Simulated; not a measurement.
# Cu2C4N4S4, PBE: a self-consistent calculation at fixed positions

Program: an electronic-structure code (development build), plane waves with its own PAW datasets. The cell is strained, with displaced atoms. It was generated, and needn't be a real material.

## Input

Lengths are in Å, energies in eV and positions fractional. Keys for the starting density, mixing and convergence are left out.

```yaml
crystal:
  lattice:
    - [3.49788, -1.236193, -5.994882]
    - [1.664219, 5.153398, 0.094004]
    - [4.510874, 1.185171, 5.969419]
  atoms:
    - { symbol: Cu, position: [0.997455, 0.005135, 0.995782] }
    - { symbol: Cu, position: [0.500975, 0.998731, 0.498621] }
    - { symbol: C, position: [0.224041, 0.511927, 0.007167] }
    - { symbol: C, position: [0.716027, 0.513928, 0.504684] }
    - { symbol: C, position: [0.288251, 0.489877, 0.496136] }
    - { symbol: C, position: [0.779425, 0.490543, 0.994145] }
    - { symbol: "N", position: [0.343211, 0.281644, 0.502439] }
    - { symbol: "N", position: [0.843498, 0.281774, 0.005104] }
    - { symbol: "N", position: [0.156747, 0.725842, 0.999131] }
    - { symbol: "N", position: [0.653458, 0.717506, 0.495444] }
    - { symbol: S, position: [0.303625, 0.221862, 0.028051] }
    - { symbol: S, position: [0.802191, 0.227676, 0.518019] }
    - { symbol: S, position: [0.193984, 0.781877, 0.481492] }
    - { symbol: S, position: [0.690691, 0.777372, 0.984279] }
kpoints:
  mp_grid: { grid: [3, 4, 3], shift: [0.5, 0.0, 0.0] }
magnetization:
  spin_polarized: false
scf:
  occupations: { method: fermi_dirac }
  lower_state_search: "off"
hamiltonian:
  pseudopotentials: { kind: paw }
  xc: pbe
basis:
  ecutwfc: 420
```

## Result

- Free energy: -19393.8576 eV per cell, -1385.2755 eV per atom (its zero depends on the PAW datasets)
- Energy extrapolated to zero smearing: -19393.7580 eV per cell
- Valence electrons: 98
- k-points at the start of the run: 19
- Spin: not polarised

Electrons near each atom are the smooth valence density's integral over a sphere (radii in Å: Cu 1.40, C 1.06, N 1.02, S 1.32). The spheres may overlap, only waves up to 11 Å⁻¹ are summed, and the values aren't ionic charges.

| Atom | Electrons |
|---|---|
| Cu 1 | 18.82 |
| Cu 2 | 18.80 |
| C 3 | 4.62 |
| C 4 | 4.85 |
| C 5 | 4.72 |
| C 6 | 4.72 |
| N 7 | 5.32 |
| N 8 | 5.31 |
| N 9 | 5.21 |
| N 10 | 5.37 |
| S 11 | 5.67 |
| S 12 | 5.63 |
| S 13 | 5.53 |
| S 14 | 5.57 |

Long-wave Fourier components of the smooth valence density, as the integral over the cell of the density times exp(-iG·r), in electrons:

| h k l | d, Å | Re | Im |
|---|---|---|---|
| 0 0 1 | 6.458 | -0.04 | -0.27 |
| 1 0 0 | 6.402 | -0.56 | 0.32 |
| 1 0 -1 | 5.959 | 43.7 | -0.52 |
| 0 1 0 | 5.041 | 21.0 | -0.28 |
| 0 1 1 | 4.943 | 0.08 | -0.29 |
| 1 -1 -1 | 4.343 | 28.7 | 0.40 |
| 1 1 0 | 4.232 | 0.47 | -0.83 |
| 1 0 1 | 3.818 | 36.1 | 0.69 |
| 1 -1 0 | 3.736 | 0.28 | 0.71 |
| 1 1 1 | 3.589 | 28.0 | 0.48 |
| 1 0 -2 | 3.538 | 0.03 | -0.09 |
| 2 0 -1 | 3.511 | -0.25 | 0.11 |
| 1 1 -1 | 3.492 | 27.1 | -1.00 |
| 1 -1 -2 | 3.485 | 0.25 | 0.37 |

This state isn't known to be the ground state.
